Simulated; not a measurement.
# F6CdPtHg, a composed functional: a self-consistent calculation at fixed positions

Program: an electronic-structure code (development build), plane waves with its own PAW datasets. The cell is a crystal's, with a point defect. It was generated, and needn't be a real material.

## Input

Lengths are in Å, energies in eV and positions fractional. Keys for the starting density, mixing and convergence are left out.

```yaml
crystal:
  lattice:
    - [5.493311, 0.033936, 0.148019]
    - [-2.717266, 4.636851, -0.229601]
    - [-2.595887, 1.363197, 5.386388]
  atoms:
    - { symbol: F, position: [0.251251, 0.065511, 0.779971] }
    - { symbol: F, position: [0.911998, 0.357565, 0.774788] }
    - { symbol: F, position: [0.632289, 0.74226, 0.767579] }
    - { symbol: F, position: [0.787493, 0.960307, 0.228404] }
    - { symbol: F, position: [0.120353, 0.580177, 0.255879] }
    - { symbol: F, position: [0.37568, 0.274038, 0.209494] }
    - { symbol: Cd, position: [0.527159, 0.528091, 0.495257] }
    - { symbol: Pt, position: [0.010808, 0.973263, 0.010037] }
    - { symbol: Hg, position: [0.648782, 0.303854, 0.094129] }
kpoints:
  mp_grid: { grid: [4, 4, 4], shift: [0.0, 0.5, 0.5] }
magnetization:
  spin_polarized: false
scf:
  occupations: { method: fermi_dirac, width: 0.0825 }
  lower_state_search: "off"
hamiltonian:
  pseudopotentials: { kind: paw }
  xc: { exchange: r2scan, correlation: pbe }
basis:
  ecutwfc: 500
```

## Result

- Free energy: -39481.1290 eV per cell, -4386.7921 eV per atom (its zero depends on the PAW datasets)
- Energy extrapolated to zero smearing: -39481.0696 eV per cell
- Valence electrons: 100
- k-points at the start of the run: 32
- Spin: not polarised

Electrons near each atom are the smooth valence density's integral over a sphere (radii in Å: F 0.96, Cd 1.40, Pt 1.40, Hg 1.40). The spheres may overlap, only waves up to 11 Å⁻¹ are summed, and the values aren't ionic charges.

| Atom | Electrons |
|---|---|
| F 1 | 6.70 |
| F 2 | 6.67 |
| F 3 | 6.74 |
| F 4 | 6.75 |
| F 5 | 6.72 |
| F 6 | 6.90 |
| Cd 7 | 18.50 |
| Pt 8 | 16.80 |
| Hg 9 | 18.91 |

Long-wave Fourier components of the smooth valence density, as its integral over the cell times exp(-iG·r), in electrons:

| h k l | d, Å | Re | Im |
|---|---|---|---|
| 0 0 1 | 5.498 | 17.2 | -10.7 |
| 1 0 0 | 4.586 | -8.69 | 13.6 |
| 0 1 0 | 4.550 | -6.45 | -12.5 |
| 1 -1 -1 | 4.425 | -3.71 | -17.9 |
| 1 -1 0 | 4.224 | 23.5 | -12.1 |
| 1 0 -1 | 4.098 | 17.9 | 2.34 |
| 0 1 1 | 3.940 | 17.3 | -9.87 |
| 0 1 -1 | 3.188 | 29.2 | -16.3 |
| 1 0 1 | 3.135 | 19.6 | 8.59 |
| 1 -1 -2 | 2.984 | 28.7 | -12.9 |
| 1 -1 1 | 2.804 | -9.98 | -8.67 |
| 0 0 2 | 2.749 | -2.81 | -10.1 |
| 2 -1 -1 | 2.744 | 18.1 | 4.95 |
| 1 1 0 | 2.715 | 21.5 | 0.80 |

This state isn't known to be the ground state.
